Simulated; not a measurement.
# CuC2N2S2, PBE: a self-consistent calculation at fixed positions

Program: an electronic-structure code (development build), plane waves with its own PAW datasets. The cell is a slab in vacuum. It was generated, and needn't be a real material.

## Input

Lengths are in Å, energies in eV and positions fractional. Keys for the starting density, mixing and convergence are left out.

```yaml
crystal:
  lattice:
    - [6.0462, 0.0, 0.0]
    - [0.35447, 3.903945, 0.0]
    - [0.0, 0.0, 20.6689971]
  atoms:
    - { symbol: Cu, position: [0.090611, 0.359198, 0.59243364] }
    - { symbol: C, position: [0.847385, 0.369196, 0.47887442] }
    - { symbol: C, position: [0.255763, 0.94473, 0.4664542] }
    - { symbol: "N", position: [0.192909, 0.903168, 0.41240749] }
    - { symbol: "N", position: [0.971572, 0.372864, 0.52643127] }
    - { symbol: S, position: [0.747856, 0.376341, 0.40756636] }
    - { symbol: S, position: [0.3752, 0.942005, 0.53252366] }
kpoints:
  mp_grid: { grid: [3, 5, 1], shift: [0.5, 0.0, 0.0] }
magnetization:
  spin_polarized: false
scf:
  occupations: { method: fermi_dirac }
hamiltonian:
  pseudopotentials: { kind: paw }
  xc: pbe
basis:
  ecutwfc: 420
efield:
  axis: 3
  dipole_correction: true
  amplitude: 0.064
```

## Result

- Free energy: -9692.5727 eV per cell, -1384.6532 eV per atom (its zero depends on the PAW datasets)
- Energy extrapolated to zero smearing: -9692.4852 eV per cell
- Valence electrons: 49
- k-points at the start of the run: 8
- Spin: not polarised

Electrons near each atom are the smooth valence density's integral over a sphere (radii in Å: Cu 1.40, C 1.06, N 1.02, S 1.32). The spheres may overlap, only waves up to 11 Å⁻¹ are summed, and the values aren't ionic charges.

| Atom | Electrons |
|---|---|
| Cu 1 | 19.24 |
| C 2 | 4.67 |
| C 3 | 4.94 |
| N 4 | 5.13 |
| N 5 | 5.64 |
| S 6 | 5.55 |
| S 7 | 5.77 |

Long-wave Fourier components of the smooth valence density, as the integral over the cell of the density times exp(-iG·r), in electrons:

| h k l | d, Å | Re | Im |
|---|---|---|---|
| 0 0 1 | 20.669 | -43.4 | 5.07 |
| 0 0 2 | 10.335 | 28.7 | -8.65 |
| 0 0 3 | 6.890 | -10.2 | 9.68 |
| 1 0 0 | 6.021 | 19.2 | -12.2 |
| 1 0 1 | 5.781 | -10.9 | 17.6 |
| 1 0 -1 | 5.781 | -22.0 | 3.58 |
| 1 0 2 | 5.203 | 0.17 | -17.8 |
| 1 0 -2 | 5.203 | 18.3 | 5.19 |
| 0 0 4 | 5.167 | -5.85 | -7.81 |
| 1 0 3 | 4.534 | 9.12 | 12.8 |
| 1 0 -3 | 4.534 | -9.62 | -11.3 |
| 0 0 5 | 4.134 | 14.9 | 3.65 |
| 1 0 4 | 3.921 | -14.0 | -4.14 |
| 1 0 -4 | 3.921 | -0.82 | 13.2 |

This state isn't known to be the ground state.
